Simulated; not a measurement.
# Er2Cl2B4H4, PBE: a self-consistent calculation at fixed positions

Program: an electronic-structure code (development build), plane waves with its own PAW datasets. The cell is disordered. It was generated, and needn't be a real material.

## Input

Lengths are in Å, energies in eV and positions fractional. Keys for the starting density, mixing and convergence are left out.

```yaml
crystal:
  lattice:
    - [4.763656, -0.104684, 0.194771]
    - [-0.537201, 6.705314, -0.254766]
    - [-0.823652, 0.043316, 4.468036]
  atoms:
    - { symbol: Er, position: [0.436719, 0.75656, 0.889943] }
    - { symbol: Er, position: [0.633459, 0.220039, 0.14394] }
    - { symbol: Cl, position: [0.912211, 0.534057, 0.864361] }
    - { symbol: Cl, position: [0.660666, 0.590681, 0.425316] }
    - { symbol: B, position: [0.88752, 0.943044, 0.63516] }
    - { symbol: B, position: [0.185252, 0.889897, 0.360302] }
    - { symbol: H, position: [0.957361, 0.841641, 0.979873] }
    - { symbol: H, position: [0.456588, 0.374651, 0.607498] }
    - { symbol: B, position: [0.08832, 0.546117, 0.356304] }
    - { symbol: B, position: [0.128176, 0.250352, 0.538157] }
    - { symbol: H, position: [0.271592, 0.408691, 0.878901] }
    - { symbol: H, position: [0.888396, 0.743653, 0.221532] }
kpoints:
  mp_grid: { grid: [4, 3, 4], shift: [0.5, 0.5, 0.0] }
magnetization:
  spin_polarized: false
scf:
  occupations: { method: fermi_dirac }
  lower_state_search: "off"
hamiltonian:
  pseudopotentials: { kind: paw }
  xc: pbe
basis:
  ecutwfc: 420
```

## Result

- Free energy: -27008.7059 eV per cell, -2250.7255 eV per atom (its zero depends on the PAW datasets)
- Energy extrapolated to zero smearing: -27008.1696 eV per cell
- Valence electrons: 74
- k-points at the start of the run: 24
- Spin: not polarised

Electrons near each atom are the smooth valence density's integral over a sphere (radii in Å: Er 1.40, Cl 1.28, B 1.15, H 0.66). The spheres may overlap, only waves up to 11 Å⁻¹ are summed, and the values aren't ionic charges.

| Atom | Electrons |
|---|---|
| Er 1 | 20.07 |
| Er 2 | 19.93 |
| Cl 3 | 6.48 |
| Cl 4 | 6.52 |
| B 5 | 2.34 |
| B 6 | 2.41 |
| H 7 | 0.59 |
| H 8 | 0.58 |
| B 9 | 2.42 |
| B 10 | 2.29 |
| H 11 | 0.60 |
| H 12 | 0.63 |

Long-wave Fourier components of the smooth valence density, as its integral over the cell times exp(-iG·r), in electrons:

| h k l | d, Å | Re | Im |
|---|---|---|---|
| 0 1 0 | 6.693 | -5.43 | 6.10 |
| 1 0 0 | 4.694 | -20.8 | 9.92 |
| 0 0 1 | 4.496 | 18.3 | -1.85 |
| 1 -1 0 | 4.051 | -17.9 | 1.12 |
| 0 1 -1 | 3.782 | 22.6 | 5.10 |
| 0 1 1 | 3.684 | -18.1 | -0.40 |
| 1 1 0 | 3.665 | 11.3 | -4.77 |
| 1 0 -1 | 3.508 | -27.3 | 1.28 |
| 0 2 0 | 3.346 | -24.2 | -5.85 |
| 1 -1 -1 | 3.183 | -2.24 | -0.70 |
| 1 0 1 | 3.037 | -3.18 | 3.52 |
| 1 1 -1 | 3.036 | -9.12 | 5.24 |
| 1 -2 0 | 2.873 | 15.2 | -4.81 |
| 1 -1 1 | 2.862 | -30.9 | 9.71 |

This state isn't known to be the ground state.
